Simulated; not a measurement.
# Ho2S, PBE: a self-consistent calculation at fixed positions

Program: an electronic-structure code (development build), plane waves with its own PAW datasets. The cell is a known structure type with other elements put in, then strained and with its atoms displaced. It was generated, and needn't be a real material.

## Input

Lengths are in Å, energies in eV and positions fractional. Keys for the starting density, mixing and convergence are left out.

```yaml
crystal:
  lattice:
    - [-0.035186, 3.390029, 3.514536]
    - [3.555213, -0.131154, 3.610504]
    - [3.59329, 3.524074, -0.169231]
  atoms:
    - { symbol: Ho, position: [0.232936, 0.202907, 0.298568] }
    - { symbol: Ho, position: [0.770034, 0.743958, 0.699273] }
    - { symbol: S, position: [0.981875, 0.000141, 0.976607] }
kpoints:
  mp_grid: { grid: [5, 4, 4], shift: [0.0, 0.5, 0.5] }
magnetization:
  spin_polarized: false
scf:
  occupations: { method: fermi_dirac }
  lower_state_search: "off"
hamiltonian:
  pseudopotentials: { kind: paw }
  xc: pbe
basis:
  ecutwfc: 420
```

## Result

- Free energy: -23538.7149 eV per cell, -7846.2383 eV per atom (its zero depends on the PAW datasets)
- Energy extrapolated to zero smearing: -23538.0492 eV per cell
- Valence electrons: 48
- k-points at the start of the run: 40
- Spin: not polarised

Electrons near each atom are the smooth valence density's integral over a sphere (radii in Å: Ho 1.40, S 1.32). The spheres may overlap, only waves up to 11 Å⁻¹ are summed, and the values aren't ionic charges.

| Atom | Electrons |
|---|---|
| Ho 1 | 18.94 |
| Ho 2 | 18.93 |
| S 3 | 5.26 |

Long-wave Fourier components of the smooth valence density, as its integral over the cell times exp(-iG·r), in electrons:

| h k l | d, Å | Re | Im |
|---|---|---|---|
| 0 0 1 | 4.270 | -6.22 | 0.53 |
| 0 1 0 | 4.212 | 8.09 | 0.69 |
| 1 0 0 | 4.062 | 7.51 | 0.41 |
| 1 1 1 | 4.011 | 5.71 | 1.32 |
| 1 1 0 | 3.639 | -25.6 | -4.25 |
| 0 1 1 | 3.591 | -25.8 | -4.62 |
| 1 0 1 | 3.515 | -26.0 | 1.00 |
| 0 1 -1 | 2.627 | 24.2 | 3.27 |
| 1 0 -1 | 2.582 | 24.2 | -0.43 |
| 1 2 1 | 2.531 | 24.6 | 8.31 |
| 1 -1 0 | 2.513 | 25.4 | -4.00 |
| 1 1 2 | 2.512 | 23.6 | 4.51 |
| 2 1 1 | 2.440 | 24.6 | 4.22 |
| 1 1 -1 | 2.244 | 12.5 | 1.68 |

This state isn't known to be the ground state.
